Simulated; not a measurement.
# O10V4Na2, a composed functional: a self-consistent calculation at fixed positions

Program: an electronic-structure code (development build), plane waves with its own PAW datasets. The cell matches entry 1521531 of the Crystallography Open Database, at 1.022 times its volume per atom.

## Input

Lengths are in Å, energies in eV and positions fractional. Keys for the starting density, mixing and convergence are left out.

```yaml
crystal:
  lattice:
    - [11.33406, 0.0, 0.0]
    - [0.0, 3.677665, 0.0]
    - [0.0, 0.0, 3.87851]
  atoms:
    - { symbol: O, position: [0.9176, 0.25, 0.959], spin: 0.0 }
    - { symbol: O, position: [0.5824, 0.25, 0.959], spin: 0.0 }
    - { symbol: O, position: [0.4176, 0.75, 0.041], spin: 0.0 }
    - { symbol: O, position: [0.0824, 0.75, 0.041], spin: 0.0 }
    - { symbol: O, position: [0.094, 0.25, 0.543], spin: 0.0 }
    - { symbol: O, position: [0.406, 0.25, 0.543], spin: 0.0 }
    - { symbol: O, position: [0.594, 0.75, 0.457], spin: 0.0 }
    - { symbol: O, position: [0.906, 0.75, 0.457], spin: 0.0 }
    - { symbol: O, position: [0.25, 0.25, 0.058], spin: 0.0 }
    - { symbol: O, position: [0.75, 0.75, 0.942], spin: 0.0 }
    - { symbol: V, position: [0.094, 0.25, 0.0942], spin: 2.0 }
    - { symbol: V, position: [0.406, 0.25, 0.0942], spin: 2.0 }
    - { symbol: V, position: [0.594, 0.75, 0.9058], spin: 2.0 }
    - { symbol: V, position: [0.906, 0.75, 0.9058], spin: 2.0 }
    - { symbol: Na, position: [0.75, 0.25, 0.409], spin: 0.0 }
    - { symbol: Na, position: [0.25, 0.75, 0.591], spin: 0.0 }
kpoints:
  mp_grid: { grid: [2, 5, 5], shift: [0.5, 0.5, 0.5] }
magnetization:
  spin_polarized: true
scf:
  occupations: { method: fermi_dirac, width: 0.0108 }
hamiltonian:
  pseudopotentials: { kind: paw }
  xc: { exchange: rpbe, correlation: vwn5 }
basis:
  ecutwfc: 420
```

## Result

- Free energy: -20547.9292 eV per cell, -1284.2456 eV per atom (its zero depends on the PAW datasets)
- Energy extrapolated to zero smearing: -20547.9281 eV per cell
- Valence electrons: 130
- k-points at the start of the run: 9
- Spin: collinear
- Total spin moment of the cell: about 0.1 μB

Electrons near each atom are the smooth valence density's integral over a sphere (radii in Å: O 0.95, V 1.40, Na 1.40). The spheres may overlap, only waves up to 11 Å⁻¹ are summed, and the values aren't ionic charges. The spin moments are the program's own, from other spheres that don't overlap.

| Atom | Electrons | Spin moment, μB |
|---|---|---|
| O 1 | 5.84 | 0.00 |
| O 2 | 5.84 | 0.00 |
| O 3 | 5.84 | 0.00 |
| O 4 | 5.84 | 0.00 |
| O 5 | 5.73 | 0.00 |
| O 6 | 5.73 | 0.00 |
| O 7 | 5.73 | 0.00 |
| O 8 | 5.73 | 0.00 |
| O 9 | 5.84 | 0.00 |
| O 10 | 5.84 | 0.00 |
| V 11 | 14.00 | 0.01 |
| V 12 | 14.00 | 0.01 |
| V 13 | 14.00 | 0.01 |
| V 14 | 14.00 | 0.01 |
| Na 15 | 8.29 | 0.00 |
| Na 16 | 8.29 | 0.00 |

Long-wave Fourier components of the smooth valence density, as its integral over the cell times exp(-iG·r), in electrons:

| h k l | d, Å | Re | Im |
|---|---|---|---|
| 2 0 0 | 5.667 | 9.49 | 0.00 |
| 0 0 1 | 3.878 | 28.8 | 0.00 |
| 1 0 1 | 3.670 | -6.91 | 0.00 |
| 1 0 -1 | 3.670 | 6.91 | 0.00 |
| 1 1 0 | 3.498 | -17.0 | 0.00 |
| 1 -1 0 | 3.498 | 17.0 | 0.00 |
| 2 0 1 | 3.201 | 15.7 | 0.00 |
| 2 0 -1 | 3.201 | 15.7 | 0.00 |
| 4 0 0 | 2.833 | -21.5 | 0.00 |
| 3 0 1 | 2.706 | -20.6 | 0.00 |
| 3 0 -1 | 2.706 | 20.6 | 0.00 |
| 0 1 1 | 2.669 | -18.1 | 0.00 |
| 0 1 -1 | 2.669 | 18.1 | 0.00 |
| 3 1 0 | 2.635 | -32.9 | 0.00 |

This state isn't known to be the ground state.
